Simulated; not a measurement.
# TeO2La2, HSE06: a self-consistent calculation at fixed positions

Program: an electronic-structure code (development build), plane waves with its own PAW datasets. The cell is strained, with displaced atoms. It was generated, and needn't be a real material.

## Input

Lengths are in Å, energies in eV and positions fractional. Keys for the starting density, mixing and convergence are left out.

```yaml
crystal:
  lattice:
    - [-0.066779, 4.194229, -0.101168]
    - [4.187563, -0.066779, 0.017184]
    - [2.033102, 2.224393, -6.738595]
  atoms:
    - { symbol: Te, position: [0.982013, 0.973808, 0.001031] }
    - { symbol: O, position: [0.286805, 0.766065, 0.49105] }
    - { symbol: O, position: [0.731689, 0.244769, 0.532469] }
    - { symbol: La, position: [0.352446, 0.376437, 0.298018] }
    - { symbol: La, position: [0.698637, 0.658734, 0.66579] }
kpoints:
  mp_grid: { grid: [3, 3, 2], shift: [0, 0, 0] }
magnetization:
  spin_polarized: false
scf:
  occupations: { method: fermi_dirac }
hamiltonian:
  pseudopotentials: { kind: paw }
  xc: hse06
basis:
  ecutwfc: 420
```

## Result

The hybrid ran on the mesh above. Its free energy and density were then corrected to a 5×5×3 mesh, by adding the change that a PBE run showed between the two meshes.

- Free energy: -20637.9296 eV per cell, -4127.5859 eV per atom (its zero depends on the PAW datasets)
- Valence electrons: 50
- k-points at the start of the run: 10
- Spin: not polarised

Electrons near each atom are the smooth valence density's integral over a sphere (radii in Å: Te 1.40, O 0.95, La 1.40). The spheres may overlap, only waves up to 11 Å⁻¹ are summed, and the values aren't ionic charges.

| Atom | Electrons |
|---|---|
| Te 1 | 14.19 |
| O 2 | 5.71 |
| O 3 | 5.73 |
| La 4 | 8.07 |
| La 5 | 8.27 |

Long-wave Fourier components of the smooth valence density, as the integral over the cell of the density times exp(-iG·r), in electrons:

| h k l | d, Å | Re | Im |
|---|---|---|---|
| 0 0 1 | 6.691 | -4.11 | 0.01 |
| 1 0 1 | 4.053 | 4.79 | 1.52 |
| 0 1 0 | 4.003 | 4.91 | 2.79 |
| 0 1 1 | 3.987 | 6.94 | 1.72 |
| 1 0 0 | 3.944 | 4.43 | 2.35 |
| 0 0 2 | 3.345 | 13.5 | -3.05 |
| 1 0 2 | 3.129 | 18.9 | 1.33 |
| 0 1 -1 | 3.063 | 15.4 | -0.17 |
| 0 1 2 | 3.042 | 15.8 | 2.70 |
| 1 -1 0 | 3.009 | 8.07 | -0.66 |
| 1 0 -1 | 2.983 | 19.7 | -0.96 |
| 1 1 1 | 2.915 | 7.45 | 2.74 |
| 1 -1 1 | 2.786 | 15.9 | -1.42 |
| 1 -1 -1 | 2.704 | 12.9 | 0.63 |

This state isn't known to be the ground state.
